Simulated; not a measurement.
# TiAl11As12, r2SCAN +U: a self-consistent calculation at fixed positions

Program: an electronic-structure code (development build), plane waves with its own PAW datasets. The cell is a crystal's, with a point defect. It was generated, and needn't be a real material.

## Input

Lengths are in Å, energies in eV and positions fractional. Keys for the starting density, mixing and convergence are left out.

```yaml
crystal:
  lattice:
    - [0.0, 5.70228762, 5.70228762]
    - [5.70228762, 0.0, 5.70228762]
    - [8.55343144, 8.55343144, 0.0]
  atoms:
    - { symbol: Ti, position: [0.0, 0.0, 0.0], spin: 1.0 }
    - { symbol: Al, position: [0.0, 0.0, 0.333333333] }
    - { symbol: Al, position: [0.0, 0.0, 0.666666667] }
    - { symbol: Al, position: [0.0, 0.5, 0.0] }
    - { symbol: Al, position: [0.0, 0.5, 0.333333333] }
    - { symbol: Al, position: [0.0, 0.5, 0.666666667] }
    - { symbol: Al, position: [0.5, 0.0, 0.0] }
    - { symbol: Al, position: [0.5, 0.0, 0.333333333] }
    - { symbol: Al, position: [0.5, 0.0, 0.666666667] }
    - { symbol: Al, position: [0.5, 0.5, 0.0] }
    - { symbol: Al, position: [0.5, 0.5, 0.333333333] }
    - { symbol: Al, position: [0.5, 0.5, 0.666666667] }
    - { symbol: As, position: [0.131575745, 0.131575745, 0.087717163] }
    - { symbol: As, position: [0.125, 0.125, 0.416666667] }
    - { symbol: As, position: [0.131575745, 0.131575745, 0.736848511] }
    - { symbol: As, position: [0.131575745, 0.605272766, 0.087717163] }
    - { symbol: As, position: [0.125, 0.625, 0.416666667] }
    - { symbol: As, position: [0.125, 0.625, 0.75] }
    - { symbol: As, position: [0.605272766, 0.131575745, 0.087717163] }
    - { symbol: As, position: [0.625, 0.125, 0.416666667] }
    - { symbol: As, position: [0.625, 0.125, 0.75] }
    - { symbol: As, position: [0.625, 0.625, 0.083333333] }
    - { symbol: As, position: [0.625, 0.625, 0.416666667] }
    - { symbol: As, position: [0.625, 0.625, 0.75] }
kpoints:
  mp_grid: { grid: [3, 3, 2], shift: [0.0, 0.0, 0.0] }
magnetization:
  spin_polarized: true
scf:
  occupations: { method: fermi_dirac }
hamiltonian:
  pseudopotentials: { kind: paw }
  xc: r2scan
  hubbard:
    projectors: all-electron-ortho-atomic
    sites: [{ species: Ti, l: d, u_eff: 3.82 }]
basis:
  ecutwfc: 500
```

## Result

- Free energy: -66835.5646 eV per cell, -2784.8152 eV per atom (its zero depends on the PAW datasets)
- Energy extrapolated to zero smearing: -66835.5644 eV per cell
- Valence electrons: 225
- k-points at the start of the run: 8
- Spin: collinear

Electrons near each atom are the smooth valence density's integral over a sphere (radii in Å: Ti 1.40, Al 1.40, As 1.40). The spheres may overlap, only waves up to 11 Å⁻¹ are summed, and the values aren't ionic charges. The spin moments are the program's own, from other spheres that don't overlap.

| Atom | Electrons | Spin moment, μB |
|---|---|---|
| Ti 1 | 10.61 | 1.01 |
| Al 2 | 2.17 | 0.00 |
| Al 3 | 2.17 | 0.00 |
| Al 4 | 2.19 | 0.00 |
| Al 5 | 2.16 | 0.00 |
| Al 6 | 2.17 | 0.00 |
| Al 7 | 2.19 | 0.00 |
| Al 8 | 2.16 | 0.00 |
| Al 9 | 2.17 | 0.00 |
| Al 10 | 2.18 | 0.00 |
| Al 11 | 2.14 | 0.00 |
| Al 12 | 2.14 | 0.00 |
| As 13 | 14.41 | -0.03 |
| As 14 | 14.35 | -0.01 |
| As 15 | 14.40 | -0.03 |
| As 16 | 14.41 | -0.03 |
| As 17 | 14.34 | 0.00 |
| As 18 | 14.34 | 0.00 |
| As 19 | 14.41 | -0.03 |
| As 20 | 14.34 | 0.00 |
| As 21 | 14.34 | 0.00 |
| As 22 | 14.34 | 0.00 |
| As 23 | 14.34 | 0.00 |
| As 24 | 14.35 | 0.00 |

Eigenvalues of the Hubbard occupation matrices (spin up; spin down):

- Ti 1 3d: 0.05 0.16 0.29 0.29 0.98; 0.03 0.04 0.15 0.16 0.16

Long-wave Fourier components of the smooth valence density, as its integral over the cell times exp(-iG·r), in electrons:

| h k l | d, Å | Re | Im |
|---|---|---|---|
| 0 0 1 | 9.877 | 6.90 | -1.10 |
| 1 1 1 | 6.984 | 5.82 | 1.59 |
| 0 1 1 | 6.584 | 4.85 | -0.45 |
| 1 0 1 | 6.584 | 4.85 | -0.45 |
| 0 1 0 | 6.584 | 6.06 | -2.50 |
| 1 0 0 | 6.584 | 6.06 | -2.50 |
| 1 1 2 | 5.702 | 5.92 | 2.27 |
| 1 1 0 | 5.702 | 3.79 | 0.00 |
| 0 0 2 | 4.938 | 6.33 | -3.18 |
| 0 1 2 | 4.791 | 3.67 | -0.26 |
| 1 0 2 | 4.791 | 3.67 | -0.26 |
| 0 1 -1 | 4.791 | 6.45 | -1.06 |
| 1 0 -1 | 4.791 | 6.45 | -1.06 |
| 1 1 3 | 4.032 | 7.88 | 0.00 |

This state isn't known to be the ground state.
